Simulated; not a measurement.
# S2O2Se2, PBE: a self-consistent calculation at fixed positions

Program: an electronic-structure code (development build), plane waves with its own PAW datasets. The cell is a known structure type with other elements put in, then strained and with its atoms displaced. It was generated, and needn't be a real material.

## Input

Lengths are in Å, energies in eV and positions fractional. Keys for the starting density, mixing and convergence are left out.

```yaml
crystal:
  lattice:
    - [3.802001, -0.01032, 0.032586]
    - [-0.01032, 3.858877, 0.033145]
    - [0.056687, 0.057659, 6.825004]
  atoms:
    - { symbol: S, position: [0.001674, 0.480307, 0.202074] }
    - { symbol: S, position: [0.496651, 0.999726, 0.798722] }
    - { symbol: O, position: [0.997742, 0.977121, 0.996603] }
    - { symbol: O, position: [0.508715, 0.49022, 0.006428] }
    - { symbol: Se, position: [0.983494, 0.509475, 0.644556] }
    - { symbol: Se, position: [0.494178, 0.985812, 0.370926] }
kpoints:
  mp_grid: { grid: [5, 5, 3], shift: [0.0, 0.5, 0.5] }
magnetization:
  spin_polarized: false
scf:
  occupations: { method: fermi_dirac }
  lower_state_search: "off"
hamiltonian:
  pseudopotentials: { kind: paw }
  xc: pbe
basis:
  ecutwfc: 420
```

## Result

- Free energy: -13866.4999 eV per cell, -2311.0833 eV per atom (its zero depends on the PAW datasets)
- Energy extrapolated to zero smearing: -13866.4445 eV per cell
- Valence electrons: 56
- k-points at the start of the run: 38
- Spin: not polarised

Electrons near each atom are the smooth valence density's integral over a sphere (radii in Å: S 1.32, O 0.95, Se 1.40). The spheres may overlap, only waves up to 11 Å⁻¹ are summed, and the values aren't ionic charges.

| Atom | Electrons |
|---|---|
| S 1 | 4.73 |
| S 2 | 4.74 |
| O 3 | 5.31 |
| O 4 | 5.31 |
| Se 5 | 14.60 |
| Se 6 | 14.59 |

Long-wave Fourier components of the smooth valence density, as its integral over the cell times exp(-iG·r), in electrons:

| h k l | d, Å | Re | Im |
|---|---|---|---|
| 0 0 1 | 6.824 | -4.74 | 0.81 |
| 0 1 0 | 3.858 | -0.04 | 1.82 |
| 1 0 0 | 3.802 | -0.06 | 1.06 |
| 0 0 2 | 3.412 | 1.10 | 0.18 |
| 0 1 1 | 3.384 | -1.02 | -12.5 |
| 1 0 1 | 3.345 | -0.34 | 12.0 |
| 0 1 -1 | 3.334 | -0.67 | 10.8 |
| 1 0 -1 | 3.297 | 2.06 | -12.3 |
| 1 -1 0 | 2.716 | -15.9 | -1.86 |
| 1 1 0 | 2.700 | -15.8 | -1.30 |
| 0 1 2 | 2.578 | 1.36 | 21.7 |
| 1 0 2 | 2.561 | -0.49 | -20.3 |
| 0 1 -2 | 2.534 | 2.27 | -20.8 |
| 1 1 1 | 2.532 | 18.3 | 0.91 |

This state isn't known to be the ground state.
